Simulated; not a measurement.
# Eu4Cd2P4, a composed functional: a self-consistent calculation at fixed positions

Program: an electronic-structure code (development build), plane waves with its own PAW datasets. The cell is a known structure type with other elements put in, then strained and with its atoms displaced. It was generated, and needn't be a real material.

## Input

Lengths are in Å, energies in eV and positions fractional. Keys for the starting density, mixing and convergence are left out.

```yaml
crystal:
  lattice:
    - [4.417897, -0.00566, -0.046671]
    - [2.219682, -8.520514, -0.09624]
    - [0.078789, -0.064899, -7.15696]
  atoms:
    - { symbol: Eu, position: [0.290537, 0.408104, 0.396312] }
    - { symbol: Eu, position: [0.713229, 0.592862, 0.889738] }
    - { symbol: Eu, position: [0.464821, 0.06186, 0.734148] }
    - { symbol: Eu, position: [0.524061, 0.934002, 0.23445] }
    - { symbol: Cd, position: [0.105316, 0.80192, 0.571582] }
    - { symbol: Cd, position: [0.904994, 0.197677, 0.070845] }
    - { symbol: P, position: [0.042399, 0.878238, 0.941775] }
    - { symbol: P, position: [0.949856, 0.131733, 0.44826] }
    - { symbol: P, position: [0.348075, 0.355197, 0.986583] }
    - { symbol: P, position: [0.669657, 0.647754, 0.479646] }
kpoints:
  mp_grid: { grid: [4, 2, 3], shift: [0.5, 0.0, 0.5] }
magnetization:
  spin_polarized: false
scf:
  occupations: { method: fermi_dirac }
  lower_state_search: "off"
hamiltonian:
  pseudopotentials: { kind: paw }
  xc:
    exchange: { pbe: { weight: 1.0, kappa: 1.281, mu: 0.2505 } }
    correlation: lyp
total_charge: 1
basis:
  ecutwfc: 420
```

## Result

- Free energy: -54839.8279 eV per cell, -5483.9828 eV per atom (its zero depends on the PAW datasets)
- Energy extrapolated to zero smearing: -54839.1058 eV per cell
- Valence electrons: 127
- k-points at the start of the run: 12
- Spin: not polarised

Electrons near each atom are the smooth valence density's integral over a sphere (radii in Å: Eu 1.40, Cd 1.40, P 1.39). The spheres may overlap, only waves up to 11 Å⁻¹ are summed, and the values aren't ionic charges.

| Atom | Electrons |
|---|---|
| Eu 1 | 14.65 |
| Eu 2 | 14.65 |
| Eu 3 | 14.70 |
| Eu 4 | 14.70 |
| Cd 5 | 18.77 |
| Cd 6 | 18.77 |
| P 7 | 4.42 |
| P 8 | 4.41 |
| P 9 | 4.46 |
| P 10 | 4.47 |

Long-wave Fourier components of the smooth valence density, as its integral over the cell times exp(-iG·r), in electrons:

| h k l | d, Å | Re | Im |
|---|---|---|---|
| 0 1 0 | 8.517 | 15.6 | 0.31 |
| 0 0 1 | 7.155 | -0.41 | 0.54 |
| 0 1 1 | 5.526 | -13.8 | -17.8 |
| 0 1 -1 | 5.431 | 14.5 | -17.8 |
| 1 1 0 | 4.278 | -2.50 | -1.75 |
| 1 0 0 | 4.273 | -1.37 | -1.29 |
| 0 2 0 | 4.258 | -0.47 | 0.36 |
| 1 1 1 | 3.713 | -0.72 | -25.5 |
| 1 0 1 | 3.696 | -0.28 | 27.8 |
| 0 2 1 | 3.688 | 18.9 | -20.4 |
| 1 0 -1 | 3.643 | 1.40 | 27.3 |
| 1 1 -1 | 3.631 | 0.19 | -25.2 |
| 0 2 -1 | 3.631 | -18.4 | -21.5 |
| 0 0 2 | 3.578 | 10.9 | -1.68 |

This state isn't known to be the ground state.
